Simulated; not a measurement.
# Tl4Zn2In8, r2SCAN: a self-consistent calculation at fixed positions

Program: an electronic-structure code (development build), plane waves with its own PAW datasets. The cell is a known structure type with other elements put in, at an estimated volume. It was generated, and needn't be a real material.

## Input

Lengths are in Å, energies in eV and positions fractional. Keys for the starting density, mixing and convergence are left out.

```yaml
crystal:
  lattice:
    - [6.776034, 0.0, 0.0]
    - [0.0, 7.050224, 0.0]
    - [2.539452, 0.0, 7.838671]
  atoms:
    - { symbol: Tl, position: [0.25638, 0.52333, 0.43317] }
    - { symbol: Tl, position: [0.74362, 0.02333, 0.56683] }
    - { symbol: Zn, position: [0.7813, 0.4725, 0.7976] }
    - { symbol: Zn, position: [0.2187, 0.9725, 0.2024] }
    - { symbol: In, position: [0.0182, 0.2464, 0.2562] }
    - { symbol: In, position: [0.9818, 0.7464, 0.7438] }
    - { symbol: In, position: [0.035, 0.2356, 0.7275] }
    - { symbol: In, position: [0.965, 0.7356, 0.2725] }
    - { symbol: Tl, position: [0.2269, 0.5125, 0.94563] }
    - { symbol: Tl, position: [0.7731, 0.0125, 0.05437] }
    - { symbol: In, position: [0.5837, 0.4523, 0.6199] }
    - { symbol: In, position: [0.4163, 0.9523, 0.3801] }
    - { symbol: In, position: [0.5953, 0.4447, 0.0832] }
    - { symbol: In, position: [0.4047, 0.9447, 0.9168] }
kpoints:
  mp_grid: { grid: [3, 3, 3], shift: [0.5, 0.5, 0.5] }
magnetization:
  spin_polarized: false
scf:
  occupations: { method: fermi_dirac }
  lower_state_search: "off"
hamiltonian:
  pseudopotentials: { kind: paw }
  xc: r2scan
basis:
  ecutwfc: 500
```

## Result

- Free energy: -97373.8949 eV per cell, -6955.2782 eV per atom (its zero depends on the PAW datasets)
- Energy extrapolated to zero smearing: -97373.7902 eV per cell
- Valence electrons: 180
- k-points at the start of the run: 10
- Spin: not polarised

Electrons near each atom are the smooth valence density's integral over a sphere (radii in Å: Tl 1.40, Zn 1.40, In 1.40). The spheres may overlap, only waves up to 11 Å⁻¹ are summed, and the values aren't ionic charges.

| Atom | Electrons |
|---|---|
| Tl 1 | 11.33 |
| Tl 2 | 11.33 |
| Zn 3 | 12.02 |
| Zn 4 | 12.02 |
| In 5 | 11.50 |
| In 6 | 11.50 |
| In 7 | 11.50 |
| In 8 | 11.50 |
| Tl 9 | 11.33 |
| Tl 10 | 11.33 |
| In 11 | 11.50 |
| In 12 | 11.50 |
| In 13 | 11.47 |
| In 14 | 11.47 |

Long-wave Fourier components of the smooth valence density, as its integral over the cell times exp(-iG·r), in electrons:

| h k l | d, Å | Re | Im |
|---|---|---|---|
| 0 0 1 | 7.839 | 6.28 | 0.00 |
| 1 0 0 | 6.446 | 12.9 | 0.00 |
| 1 0 1 | 5.961 | -21.8 | 0.00 |
| 0 1 1 | 5.242 | 4.52 | -20.8 |
| 0 1 -1 | 5.242 | -4.52 | 20.8 |
| 1 1 0 | 4.757 | 8.05 | -1.88 |
| 1 -1 0 | 4.757 | -8.05 | -1.88 |
| 1 1 1 | 4.552 | 0.95 | -7.54 |
| 1 -1 1 | 4.552 | -0.95 | -7.54 |
| 1 0 -1 | 4.363 | 18.7 | 0.00 |
| 1 0 2 | 3.929 | -15.1 | 0.00 |
| 0 0 2 | 3.919 | -16.2 | 0.00 |
| 1 1 -1 | 3.710 | 2.21 | -6.55 |
| 1 -1 -1 | 3.710 | -2.21 | -6.55 |

This state isn't known to be the ground state.
